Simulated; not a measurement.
# SiH3, r2SCAN: a self-consistent calculation at fixed positions

Program: an electronic-structure code (development build), plane waves with its own PAW datasets. The system is an isolated atom, molecule or cluster in a periodic box.

## Input

Lengths are in Å, energies in eV and positions fractional. Keys for the starting density, mixing and convergence are left out.

```yaml
crystal:
  lattice:
    - [9.641869, 0.0, 0.0]
    - [0.0, 8.67596, 0.0]
    - [0.0, 0.0, 9.016528]
  atoms:
    - { symbol: Si, position: [0.505490779, 0.483033492, 0.518907858] }
    - { symbol: H, position: [0.524570976, 0.589515827, 0.394979543] }
    - { symbol: H, position: [0.630637562, 0.467525724, 0.605020457] }
    - { symbol: H, position: [0.369362438, 0.410484173, 0.546116181] }
kpoints:
  mp_grid: { grid: [1, 1, 1], shift: [0.0, 0.0, 0.0] }
magnetization:
  spin_polarized: false
scf:
  occupations: { method: fermi_dirac, width: 0.0278 }
  lower_state_search: "off"
hamiltonian:
  pseudopotentials: { kind: paw }
  xc: r2scan
total_charge: -1
basis:
  ecutwfc: 500
```

## Result

- Free energy: -686.8273 eV per cell, -171.7068 eV per atom (its zero depends on the PAW datasets)
- Energy extrapolated to zero smearing: -686.8273 eV per cell
- Valence electrons: 8
- k-points at the start of the run: 1
- Spin: not polarised

Electrons near each atom are the smooth valence density's integral over a sphere (radii in Å: Si 1.40, H 0.66). The spheres may overlap, only waves up to 11 Å⁻¹ are summed, and the values aren't ionic charges.

| Atom | Electrons |
|---|---|
| Si 1 | 3.82 |
| H 2 | 0.72 |
| H 3 | 0.73 |
| H 4 | 0.71 |

Long-wave Fourier components of the smooth valence density, as its integral over the cell times exp(-iG·r), in electrons:

| h k l | d, Å | Re | Im |
|---|---|---|---|
| 1 0 0 | 9.642 | -6.47 | 0.31 |
| 0 0 1 | 9.017 | -6.45 | 0.74 |
| 0 1 0 | 8.676 | -6.44 | -0.60 |
| 1 0 1 | 6.586 | 5.20 | -0.52 |
| 1 0 -1 | 6.586 | 5.31 | 0.25 |
| 1 1 0 | 6.449 | 5.08 | -0.03 |
| 1 -1 0 | 6.449 | 5.41 | -0.63 |
| 0 1 1 | 6.252 | 5.59 | -0.10 |
| 0 1 -1 | 6.252 | 4.89 | 1.31 |
| 1 1 1 | 5.246 | -4.29 | 0.25 |
| 1 1 -1 | 5.246 | -3.90 | -0.59 |
| 1 -1 1 | 5.246 | -4.05 | 0.87 |
| 1 -1 -1 | 5.246 | -4.89 | 0.15 |
| 2 0 0 | 4.821 | 3.34 | -0.48 |

This state isn't known to be the ground state.
